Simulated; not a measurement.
# Cd3ZrNbSi6, a composed functional: a self-consistent calculation at fixed positions

Program: an electronic-structure code (development build), plane waves with its own PAW datasets. The cell is a stack of two films. It was generated, and needn't be a real material.

## Input

Lengths are in Å, energies in eV and positions fractional. Keys for the starting density, mixing and convergence are left out.

```yaml
crystal:
  lattice:
    - [4.667878, 0.005788, -0.000316]
    - [0.00572, 4.601923, 0.006887]
    - [-0.000699, 0.015403, 10.303191]
  atoms:
    - { symbol: Cd, position: [0.463876, 0.340036, 0.100041] }
    - { symbol: Cd, position: [0.951099, 0.342397, 0.283627] }
    - { symbol: Cd, position: [0.459105, 0.844936, 0.278137] }
    - { symbol: Zr, position: [0.964734, 0.825704, 0.092217] }
    - { symbol: Nb, position: [0.862592, 0.202203, 0.785774] }
    - { symbol: Si, position: [0.382502, 0.691945, 0.88882] }
    - { symbol: Si, position: [0.375939, 0.682584, 0.671487] }
    - { symbol: Si, position: [0.061975, 0.683544, 0.512314] }
    - { symbol: Si, position: [0.684031, 0.69528, 0.518051] }
    - { symbol: Si, position: [0.354023, 0.410515, 0.500069] }
    - { symbol: Si, position: [0.364231, 0.977162, 0.506792] }
kpoints:
  mp_grid: { grid: [4, 4, 2], shift: [0.5, 0.0, 0.5] }
magnetization:
  spin_polarized: false
scf:
  occupations: { method: fermi_dirac }
  lower_state_search: "off"
hamiltonian:
  pseudopotentials: { kind: paw }
  xc: { exchange: { rpbe: 0.68, b88: 0.32 }, correlation: pbe }
basis:
  ecutwfc: 420
```

## Result

- Free energy: -37366.8851 eV per cell, -3396.9896 eV per atom (its zero depends on the PAW datasets)
- Energy extrapolated to zero smearing: -37366.7251 eV per cell
- Valence electrons: 109
- k-points at the start of the run: 16
- Spin: not polarised

Electrons near each atom are the smooth valence density's integral over a sphere (radii in Å: Cd 1.40, Zr 1.40, Nb 1.40, Si 1.40). The spheres may overlap, only waves up to 11 Å⁻¹ are summed, and the values aren't ionic charges.

| Atom | Electrons |
|---|---|
| Cd 1 | 18.77 |
| Cd 2 | 18.79 |
| Cd 3 | 18.92 |
| Zr 4 | 9.84 |
| Nb 5 | 10.80 |
| Si 6 | 3.14 |
| Si 7 | 4.28 |
| Si 8 | 5.14 |
| Si 9 | 4.97 |
| Si 10 | 4.85 |
| Si 11 | 4.88 |

Long-wave Fourier components of the smooth valence density, as its integral over the cell times exp(-iG·r), in electrons:

| h k l | d, Å | Re | Im |
|---|---|---|---|
| 0 0 1 | 10.303 | 6.88 | -36.9 |
| 0 0 2 | 5.152 | -22.4 | -8.15 |
| 1 0 0 | 4.668 | -7.09 | 0.46 |
| 0 1 0 | 4.602 | -5.19 | -7.79 |
| 1 0 -1 | 4.252 | 0.85 | -6.90 |
| 1 0 1 | 4.252 | -9.07 | 10.2 |
| 0 1 1 | 4.207 | -0.98 | -5.06 |
| 0 1 -1 | 4.197 | -2.76 | -13.2 |
| 1 0 -2 | 3.459 | -1.79 | -17.9 |
| 1 0 2 | 3.459 | -11.2 | 2.88 |
| 0 1 2 | 3.437 | -6.18 | 12.1 |
| 0 0 3 | 3.434 | 0.06 | 0.38 |
| 0 1 -2 | 3.427 | -2.43 | 1.38 |
| 1 1 0 | 3.281 | 5.32 | -10.8 |

This state isn't known to be the ground state.
